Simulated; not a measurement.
# EuCu6S8, PBE: a self-consistent calculation at fixed positions

Program: an electronic-structure code (development build), plane waves with its own PAW datasets. The cell is a known structure type with other elements put in, then strained and with its atoms displaced. It was generated, and needn't be a real material.

## Input

Lengths are in Å, energies in eV and positions fractional. Keys for the starting density, mixing and convergence are left out.

```yaml
crystal:
  lattice:
    - [6.370607, -0.002391, 0.000903]
    - [0.222188, 6.467102, -0.003609]
    - [0.093425, 0.086337, 6.493147]
  atoms:
    - { symbol: Eu, position: [0.999185, 0.006679, 0.988466] }
    - { symbol: Cu, position: [0.232125, 0.528091, 0.415748] }
    - { symbol: Cu, position: [0.747871, 0.438956, 0.581478] }
    - { symbol: Cu, position: [0.399729, 0.231505, 0.587828] }
    - { symbol: Cu, position: [0.55441, 0.772283, 0.412435] }
    - { symbol: Cu, position: [0.561247, 0.404265, 0.223034] }
    - { symbol: Cu, position: [0.431484, 0.572487, 0.779059] }
    - { symbol: S, position: [0.112879, 0.373092, 0.723589] }
    - { symbol: S, position: [0.899514, 0.628093, 0.241076] }
    - { symbol: S, position: [0.257773, 0.258792, 0.22545] }
    - { symbol: S, position: [0.701026, 0.768834, 0.770712] }
    - { symbol: S, position: [0.386614, 0.741745, 0.129951] }
    - { symbol: S, position: [0.616804, 0.290215, 0.897852] }
    - { symbol: S, position: [0.725526, 0.149158, 0.3909] }
    - { symbol: S, position: [0.25823, 0.880484, 0.601304] }
kpoints:
  mp_grid: { grid: [3, 3, 3], shift: [0.0, 0.5, 0.5] }
magnetization:
  spin_polarized: false
scf:
  occupations: { method: fermi_dirac }
  lower_state_search: "off"
hamiltonian:
  pseudopotentials: { kind: paw }
  xc: pbe
basis:
  ecutwfc: 420
```

## Result

- Free energy: -55729.5772 eV per cell, -3715.3051 eV per atom (its zero depends on the PAW datasets)
- Energy extrapolated to zero smearing: -55729.0154 eV per cell
- Valence electrons: 179
- k-points at the start of the run: 14
- Spin: not polarised

Electrons near each atom are the smooth valence density's integral over a sphere (radii in Å: Eu 1.40, Cu 1.40, S 1.32). The spheres may overlap, only waves up to 11 Å⁻¹ are summed, and the values aren't ionic charges.

| Atom | Electrons |
|---|---|
| Eu 1 | 14.61 |
| Cu 2 | 18.89 |
| Cu 3 | 18.68 |
| Cu 4 | 18.81 |
| Cu 5 | 18.73 |
| Cu 6 | 19.03 |
| Cu 7 | 18.89 |
| S 8 | 5.38 |
| S 9 | 5.15 |
| S 10 | 5.43 |
| S 11 | 5.30 |
| S 12 | 5.35 |
| S 13 | 5.37 |
| S 14 | 5.34 |
| S 15 | 5.26 |

Long-wave Fourier components of the smooth valence density, as its integral over the cell times exp(-iG·r), in electrons:

| h k l | d, Å | Re | Im |
|---|---|---|---|
| 0 0 1 | 6.493 | -39.9 | -0.13 |
| 0 1 0 | 6.467 | -47.0 | -6.89 |
| 1 0 0 | 6.366 | -49.7 | -5.55 |
| 1 1 0 | 4.615 | 29.5 | 0.49 |
| 0 1 1 | 4.611 | 31.3 | 3.42 |
| 1 0 1 | 4.578 | 29.2 | 4.98 |
| 0 1 -1 | 4.553 | 21.8 | 1.89 |
| 1 0 -1 | 4.514 | 23.1 | 3.47 |
| 1 -1 0 | 4.462 | 28.9 | 2.17 |
| 1 1 1 | 3.797 | 33.2 | 2.93 |
| 1 1 -1 | 3.728 | 17.9 | -0.28 |
| 1 -1 1 | 3.679 | 19.6 | 3.28 |
| 1 -1 -1 | 3.676 | 13.3 | -6.54 |
| 0 0 2 | 3.247 | 1.48 | 0.67 |

This state isn't known to be the ground state.
